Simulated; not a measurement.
# Mo4Co4B4, r2SCAN: a self-consistent calculation at fixed positions

Program: an electronic-structure code (development build), plane waves with its own PAW datasets. The cell is a known structure type with other elements put in, then strained and with its atoms displaced. It was generated, and needn't be a real material.

## Input

Lengths are in Å, energies in eV and positions fractional. Keys for the starting density, mixing and convergence are left out.

```yaml
crystal:
  lattice:
    - [5.846594, -0.059725, -0.12666]
    - [-0.034061, 3.267673, 0.017468]
    - [-0.146978, 0.035543, 6.711154]
  atoms:
    - { symbol: Mo, position: [0.0079, 0.250229, 0.185519] }
    - { symbol: Mo, position: [0.490909, 0.725488, 0.671192] }
    - { symbol: Mo, position: [0.545047, 0.323899, 0.314328] }
    - { symbol: Mo, position: [0.970795, 0.773493, 0.8148] }
    - { symbol: Co, position: [0.18633, 0.267132, 0.600635] }
    - { symbol: Co, position: [0.33056, 0.789923, 0.106952] }
    - { symbol: Co, position: [0.704933, 0.196196, 0.932519] }
    - { symbol: Co, position: [0.886078, 0.669008, 0.440886] }
    - { symbol: B, position: [0.787896, 0.310775, 0.633116] }
    - { symbol: B, position: [0.695516, 0.804491, 0.130107] }
    - { symbol: B, position: [0.263789, 0.246249, 0.891607] }
    - { symbol: B, position: [0.245333, 0.78057, 0.379683] }
kpoints:
  mp_grid: { grid: [3, 6, 3], shift: [0.0, 0.5, 0.5] }
magnetization:
  spin_polarized: false
scf:
  occupations: { method: gaussian, width: 0.0622 }
  lower_state_search: "off"
hamiltonian:
  pseudopotentials: { kind: paw }
  xc: r2scan
basis:
  ecutwfc: 500
```

## Result

- Free energy: -41022.3100 eV per cell, -3418.5258 eV per atom (its zero depends on the PAW datasets)
- Energy extrapolated to zero smearing: -41022.3009 eV per cell
- Valence electrons: 136
- k-points at the start of the run: 27
- Spin: not polarised

Electrons near each atom are the smooth valence density's integral over a sphere (radii in Å: Mo 1.40, Co 1.39, B 1.15). The spheres may overlap, only waves up to 11 Å⁻¹ are summed, and the values aren't ionic charges.

| Atom | Electrons |
|---|---|
| Mo 1 | 12.89 |
| Mo 2 | 12.82 |
| Mo 3 | 12.96 |
| Mo 4 | 13.06 |
| Co 5 | 17.54 |
| Co 6 | 17.61 |
| Co 7 | 17.73 |
| Co 8 | 17.64 |
| B 9 | 3.30 |
| B 10 | 3.28 |
| B 11 | 2.92 |
| B 12 | 3.11 |

Long-wave Fourier components of the smooth valence density, as the integral over the cell of the density times exp(-iG·r), in electrons:

| h k l | d, Å | Re | Im |
|---|---|---|---|
| 0 0 1 | 6.706 | -1.51 | -0.34 |
| 1 0 0 | 5.841 | 5.80 | 1.20 |
| 1 0 -1 | 4.503 | -6.58 | 1.56 |
| 1 0 1 | 4.313 | -9.74 | 7.00 |
| 0 0 2 | 3.353 | 3.39 | -7.75 |
| 0 1 0 | 3.267 | -3.78 | -0.55 |
| 1 0 -2 | 2.964 | 37.9 | -0.52 |
| 0 1 1 | 2.949 | 16.8 | 0.83 |
| 0 1 -1 | 2.926 | 15.0 | -6.06 |
| 2 0 0 | 2.921 | -0.91 | 6.03 |
| 1 -1 0 | 2.876 | -6.45 | -1.61 |
| 1 0 2 | 2.855 | -30.2 | 11.6 |
| 1 1 0 | 2.827 | 1.19 | -3.35 |
| 2 0 -1 | 2.721 | -19.6 | 4.55 |

This state isn't known to be the ground state. Spin polarisation was switched off, and a magnetic state may lie much lower.
